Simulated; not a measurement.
# F6OsSb, a composed functional: a self-consistent calculation at fixed positions

Program: an electronic-structure code (development build), plane waves with its own PAW datasets. The cell is a known structure type with other elements put in, at an estimated volume. It was generated, and needn't be a real material.

## Input

Lengths are in Å, energies in eV and positions fractional. Keys for the starting density, mixing and convergence are left out.

```yaml
crystal:
  lattice:
    - [5.294684, 0.0, 0.0]
    - [-2.647342, 4.585332, 0.0]
    - [0.0, -3.056885, 4.718914]
  atoms:
    - { symbol: F, position: [0.421, 0.23, 0.249] }
    - { symbol: F, position: [0.019, 0.44, 0.249] }
    - { symbol: F, position: [0.809, 0.828, 0.249] }
    - { symbol: F, position: [0.579, 0.77, 0.751] }
    - { symbol: F, position: [0.981, 0.56, 0.751] }
    - { symbol: F, position: [0.191, 0.172, 0.751] }
    - { symbol: Os, position: [0.5, 0.0, 0.5] }
    - { symbol: Sb, position: [0.0, 0.0, 0.0] }
kpoints:
  mp_grid: { grid: [4, 5, 4], shift: [0.5, 0.0, 0.0] }
magnetization:
  spin_polarized: false
scf:
  occupations: { method: fermi_dirac }
  lower_state_search: "off"
hamiltonian:
  pseudopotentials: { kind: paw }
  xc:
    exchange: { pbe: { weight: 1.0, kappa: 0.955, mu: 0.1351 } }
    correlation: { pbe: { weight: 1.0, beta: 0.0708 } }
basis:
  ecutwfc: 420
```

## Result

- Free energy: -22455.5328 eV per cell, -2806.9416 eV per atom (its zero depends on the PAW datasets)
- Energy extrapolated to zero smearing: -22455.4364 eV per cell
- Valence electrons: 73
- k-points at the start of the run: 40
- Spin: not polarised

Electrons near each atom are the smooth valence density's integral over a sphere (radii in Å: F 0.96, Os 1.40, Sb 1.40). The spheres may overlap, only waves up to 11 Å⁻¹ are summed, and the values aren't ionic charges.

| Atom | Electrons |
|---|---|
| F 1 | 6.66 |
| F 2 | 6.66 |
| F 3 | 6.66 |
| F 4 | 6.66 |
| F 5 | 6.66 |
| F 6 | 6.66 |
| Os 7 | 14.05 |
| Sb 8 | 13.48 |

Long-wave Fourier components of the smooth valence density, as its integral over the cell times exp(-iG·r), in electrons:

| h k l | d, Å | Re | Im |
|---|---|---|---|
| 0 0 1 | 4.719 | -0.64 | 0.00 |
| 1 0 0 | 4.362 | 5.07 | 0.00 |
| 0 1 -1 | 4.362 | 5.07 | 0.00 |
| 1 -1 0 | 4.362 | 5.07 | 0.00 |
| 1 -1 1 | 3.848 | 17.1 | 0.00 |
| 0 1 0 | 3.848 | 17.1 | 0.00 |
| 1 0 -1 | 3.848 | 17.1 | 0.00 |
| 0 1 -2 | 2.802 | 20.1 | 0.00 |
| 1 0 1 | 2.802 | 20.1 | 0.00 |
| 1 -1 -1 | 2.802 | 20.1 | 0.00 |
| 2 -1 0 | 2.647 | 2.48 | 0.00 |
| 1 1 -1 | 2.647 | 2.48 | 0.00 |
| 1 -2 1 | 2.647 | 2.48 | 0.00 |
| 1 -1 2 | 2.409 | -4.28 | 0.00 |

This state isn't known to be the ground state.
